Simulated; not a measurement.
# Bi2O2I2, a composed functional: a self-consistent calculation at fixed positions

Program: an electronic-structure code (development build), plane waves with its own PAW datasets. The cell is a slab in vacuum. It was generated, and needn't be a real material.

## Input

Lengths are in Å, energies in eV and positions fractional. Keys for the starting density, mixing and convergence are left out.

```yaml
crystal:
  lattice:
    - [3.88843, 0.0, 0.0]
    - [-0.088369, 3.956755, 0.0]
    - [0.0, 0.0, 22.78486861]
  atoms:
    - { symbol: Bi, position: [0.03995, 0.524428, 0.55735327] }
    - { symbol: Bi, position: [0.464881, 0.004096, 0.44269104] }
    - { symbol: O, position: [0.054738, 0.027247, 0.50023555] }
    - { symbol: O, position: [0.501619, 0.498665, 0.49772999] }
    - { symbol: I, position: [0.010978, 0.520163, 0.3730546] }
    - { symbol: I, position: [0.516572, 0.004296, 0.6269454] }
kpoints:
  mp_grid: { grid: [5, 5, 1], shift: [0.5, 0.0, 0.0] }
magnetization:
  spin_polarized: false
scf:
  occupations: { method: fermi_dirac }
  lower_state_search: "off"
hamiltonian:
  pseudopotentials: { kind: paw }
  xc: { exchange: { rpbe: 0.87, pbe: 0.13 }, correlation: pbe }
efield:
  axis: 3
  dipole_correction: true
  amplitude: -0.087
basis:
  ecutwfc: 420
```

## Result

- Free energy: -40999.5151 eV per cell, -6833.2525 eV per atom (its zero depends on the PAW datasets)
- Energy extrapolated to zero smearing: -40999.5151 eV per cell
- Valence electrons: 76
- k-points at the start of the run: 13
- Spin: not polarised

Electrons near each atom are the smooth valence density's integral over a sphere (radii in Å: Bi 1.40, O 0.95, I 1.40). The spheres may overlap, only waves up to 11 Å⁻¹ are summed, and the values aren't ionic charges.

| Atom | Electrons |
|---|---|
| Bi 1 | 12.65 |
| Bi 2 | 12.77 |
| O 3 | 5.69 |
| O 4 | 5.65 |
| I 5 | 15.18 |
| I 6 | 15.17 |

Long-wave Fourier components of the smooth valence density, as its integral over the cell times exp(-iG·r), in electrons:

| h k l | d, Å | Re | Im |
|---|---|---|---|
| 0 0 1 | 22.785 | -63.1 | -0.07 |
| 0 0 2 | 11.392 | 32.2 | 0.15 |
| 0 0 3 | 7.595 | -1.29 | -0.24 |
| 0 0 4 | 5.696 | -14.5 | 0.31 |
| 0 0 5 | 4.557 | 11.9 | -0.36 |
| 0 1 0 | 3.957 | 0.14 | 1.58 |
| 0 1 1 | 3.898 | 0.62 | 9.58 |
| 0 1 -1 | 3.898 | -0.83 | -11.8 |
| 1 0 0 | 3.888 | -0.35 | -5.78 |
| 1 0 1 | 3.832 | -1.04 | -5.02 |
| 1 0 -1 | 3.832 | 1.75 | 16.1 |
| 0 0 6 | 3.797 | 0.96 | 0.39 |
| 0 1 2 | 3.738 | -0.70 | -11.5 |
| 0 1 -2 | 3.738 | 0.73 | 11.4 |

This state isn't known to be the ground state.
